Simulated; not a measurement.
# Rh3LaB, PBE: a self-consistent calculation at fixed positions

Program: an electronic-structure code (development build), plane waves with its own PAW datasets. The cell matches entry 1511210 of the Crystallography Open Database, at 0.973 times its volume per atom.

## Input

Lengths are in Å, energies in eV and positions fractional. Keys for the starting density, mixing and convergence are left out.

```yaml
crystal:
  lattice:
    - [4.217561, 0.0, 0.0]
    - [0.0, 4.217561, 0.0]
    - [0.0, 0.0, 4.217561]
  atoms:
    - { symbol: Rh, position: [0.0, 0.5, 0.5] }
    - { symbol: Rh, position: [0.5, 0.0, 0.5] }
    - { symbol: Rh, position: [0.5, 0.5, 0.0] }
    - { symbol: La, position: [0.0, 0.0, 0.0] }
    - { symbol: B, position: [0.5, 0.5, 0.5] }
kpoints:
  mp_grid: { grid: [4, 4, 4], shift: [0.5, 0.5, 0.5] }
magnetization:
  spin_polarized: false
scf:
  occupations: { method: fermi_dirac }
  lower_state_search: "off"
hamiltonian:
  pseudopotentials: { kind: paw }
  xc: pbe
basis:
  ecutwfc: 420
```

## Result

- Free energy: -25618.0958 eV per cell, -5123.6192 eV per atom (its zero depends on the PAW datasets)
- Energy extrapolated to zero smearing: -25618.0504 eV per cell
- Valence electrons: 65
- k-points at the start of the run: 4
- Spin: not polarised

Electrons near each atom are the smooth valence density's integral over a sphere (radii in Å: Rh 1.40, La 1.40, B 1.15). The spheres may overlap, only waves up to 11 Å⁻¹ are summed, and the values aren't ionic charges.

| Atom | Electrons |
|---|---|
| Rh 1 | 16.48 |
| Rh 2 | 16.48 |
| Rh 3 | 16.48 |
| La 4 | 8.44 |
| B 5 | 3.36 |

Long-wave Fourier components of the smooth valence density, as its integral over the cell times exp(-iG·r), in electrons:

| h k l | d, Å | Re | Im |
|---|---|---|---|
| 0 0 1 | 4.218 | -8.91 | 0.00 |
| 0 1 0 | 4.218 | -8.91 | 0.00 |
| 1 0 0 | 4.218 | -8.91 | 0.00 |
| 0 1 1 | 2.982 | -5.37 | 0.00 |
| 0 1 -1 | 2.982 | -5.37 | 0.00 |
| 1 0 1 | 2.982 | -5.37 | 0.00 |
| 1 0 -1 | 2.982 | -5.37 | 0.00 |
| 1 1 0 | 2.982 | -5.37 | 0.00 |
| 1 -1 0 | 2.982 | -5.37 | 0.00 |
| 1 1 1 | 2.435 | 27.7 | 0.00 |
| 1 1 -1 | 2.435 | 27.7 | 0.00 |
| 1 -1 1 | 2.435 | 27.7 | 0.00 |
| 1 -1 -1 | 2.435 | 27.7 | 0.00 |
| 0 0 2 | 2.109 | 23.9 | 0.00 |

This state isn't known to be the ground state.
